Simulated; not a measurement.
# Lu2P2O8, r2SCAN: a self-consistent calculation at fixed positions

Program: an electronic-structure code (development build), plane waves with its own PAW datasets. The cell is a known structure type with other elements put in, then strained and with its atoms displaced. It was generated, and needn't be a real material.

## Input

Lengths are in Å, energies in eV and positions fractional. Keys for the starting density, mixing and convergence are left out.

```yaml
crystal:
  lattice:
    - [-3.537324, 3.368453, 3.02893]
    - [3.436017, -3.297277, 2.831698]
    - [3.446069, 3.206022, -2.947542]
  atoms:
    - { symbol: Lu, position: [0.999653, 0.997098, 0.974587] }
    - { symbol: Lu, position: [0.740301, 0.232467, 0.496301] }
    - { symbol: P, position: [0.496661, 0.495135, 0.995334] }
    - { symbol: P, position: [0.237346, 0.729429, 0.494155] }
    - { symbol: O, position: [0.535779, 0.376495, 0.177074] }
    - { symbol: O, position: [0.071253, 0.402031, 0.325842] }
    - { symbol: O, position: [0.149977, 0.327484, 0.813446] }
    - { symbol: O, position: [0.091844, 0.764933, 0.667357] }
    - { symbol: O, position: [0.2139, 0.883987, 0.314041] }
    - { symbol: O, position: [0.645241, 0.480016, 0.825165] }
    - { symbol: O, position: [0.573647, 0.899434, 0.677121] }
    - { symbol: O, position: [0.639392, 0.814911, 0.15798] }
kpoints:
  mp_grid: { grid: [4, 4, 4], shift: [0.0, 0.5, 0.5] }
magnetization:
  spin_polarized: false
scf:
  occupations: { method: cold, width: 0.1654 }
  lower_state_search: "off"
hamiltonian:
  pseudopotentials: { kind: paw }
  xc: r2scan
basis:
  ecutwfc: 500
```

## Result

- Free energy: -35570.0888 eV per cell, -2964.1741 eV per atom (its zero depends on the PAW datasets)
- Energy extrapolated to zero smearing: -35570.0888 eV per cell
- Valence electrons: 108
- k-points at the start of the run: 32
- Spin: not polarised

Electrons near each atom are the smooth valence density's integral over a sphere (radii in Å: Lu 1.40, P 1.39, O 0.95). The spheres may overlap, only waves up to 11 Å⁻¹ are summed, and the values aren't ionic charges.

| Atom | Electrons |
|---|---|
| Lu 1 | 22.99 |
| Lu 2 | 22.96 |
| P 3 | 11.92 |
| P 4 | 11.08 |
| O 5 | 6.22 |
| O 6 | 6.06 |
| O 7 | 6.03 |
| O 8 | 6.03 |
| O 9 | 6.06 |
| O 10 | 6.04 |
| O 11 | 6.05 |
| O 12 | 6.09 |

Long-wave Fourier components of the smooth valence density, as its integral over the cell times exp(-iG·r), in electrons:

| h k l | d, Å | Re | Im |
|---|---|---|---|
| 1 -1 0 | 4.815 | 0.31 | 1.28 |
| 0 0 1 | 4.689 | 0.01 | 2.95 |
| 1 0 -1 | 4.535 | 12.5 | -16.0 |
| 1 0 0 | 4.425 | 13.5 | 14.7 |
| 0 1 0 | 4.387 | 14.4 | -12.4 |
| 0 1 -1 | 4.321 | 11.3 | 10.4 |
| 1 -1 -1 | 3.439 | 49.5 | -4.76 |
| 1 -1 1 | 3.286 | 47.2 | 2.68 |
| 1 1 -1 | 2.928 | 1.25 | -4.37 |
| 2 -1 -1 | 2.774 | 8.91 | 5.23 |
| 2 -1 0 | 2.707 | 7.27 | -8.38 |
| 1 0 -2 | 2.700 | 7.49 | 3.19 |
| 1 -2 0 | 2.681 | 4.08 | -7.42 |
| 0 1 1 | 2.660 | 7.32 | 12.9 |

This state isn't known to be the ground state.
